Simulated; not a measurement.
# BaYCo2I5, PBE: a self-consistent calculation at fixed positions

Program: an electronic-structure code (development build), plane waves with its own PAW datasets. The cell is a known structure type with other elements put in, then strained and with its atoms displaced. It was generated, and needn't be a real material.

## Input

Lengths are in Å, energies in eV and positions fractional. Keys for the starting density, mixing and convergence are left out.

```yaml
crystal:
  lattice:
    - [5.193633, 0.152108, 0.023011]
    - [0.152108, 5.094455, 0.065829]
    - [0.044355, 0.126887, 10.068509]
  atoms:
    - { symbol: Ba, position: [0.975698, 0.990921, 0.004905] }
    - { symbol: "Y", position: [0.003293, 0.01507, 0.499639] }
    - { symbol: Co, position: [0.503809, 0.521076, 0.269803] }
    - { symbol: Co, position: [0.461673, 0.478653, 0.727421] }
    - { symbol: I, position: [0.507662, 0.522464, 0.99968] }
    - { symbol: I, position: [0.936912, 0.491516, 0.293545] }
    - { symbol: I, position: [0.47687, 0.964578, 0.307141] }
    - { symbol: I, position: [0.065613, 0.533497, 0.69463] }
    - { symbol: I, position: [0.541649, 0.962851, 0.702854] }
kpoints:
  mp_grid: { grid: [4, 4, 2], shift: [0.0, 0.0, 0.0] }
magnetization:
  spin_polarized: false
scf:
  occupations: { method: fermi_dirac }
  lower_state_search: "off"
hamiltonian:
  pseudopotentials: { kind: paw }
  xc: pbe
basis:
  ecutwfc: 420
```

## Result

- Free energy: -57616.2336 eV per cell, -6401.8037 eV per atom (its zero depends on the PAW datasets)
- Energy extrapolated to zero smearing: -57616.1134 eV per cell
- Valence electrons: 140
- k-points at the start of the run: 20
- Spin: not polarised

Electrons near each atom are the smooth valence density's integral over a sphere (radii in Å: Ba 1.40, Y 1.40, Co 1.39, I 1.40). The spheres may overlap, only waves up to 11 Å⁻¹ are summed, and the values aren't ionic charges.

| Atom | Electrons |
|---|---|
| Ba 1 | 7.30 |
| Y 2 | 8.77 |
| Co 3 | 16.99 |
| Co 4 | 17.07 |
| I 5 | 15.15 |
| I 6 | 15.27 |
| I 7 | 15.24 |
| I 8 | 15.47 |
| I 9 | 15.21 |

Long-wave Fourier components of the smooth valence density, as its integral over the cell times exp(-iG·r), in electrons:

| h k l | d, Å | Re | Im |
|---|---|---|---|
| 0 0 1 | 10.066 | -9.78 | -0.33 |
| 1 0 0 | 5.187 | -31.3 | -0.39 |
| 0 1 0 | 5.087 | -30.1 | 10.0 |
| 0 0 2 | 5.033 | -45.4 | -1.12 |
| 1 0 1 | 4.625 | -1.50 | 2.19 |
| 1 0 -1 | 4.596 | -19.0 | 2.37 |
| 0 1 1 | 4.587 | -10.8 | 0.88 |
| 0 1 -1 | 4.495 | -11.5 | -0.30 |
| 1 1 0 | 3.744 | 6.08 | -1.22 |
| 1 0 2 | 3.626 | 22.3 | -0.01 |
| 0 1 2 | 3.623 | 26.9 | -1.61 |
| 1 0 -2 | 3.598 | 29.2 | 5.00 |
| 1 1 1 | 3.537 | -3.43 | -1.27 |
| 0 1 -2 | 3.534 | 25.1 | -6.68 |

This state isn't known to be the ground state.
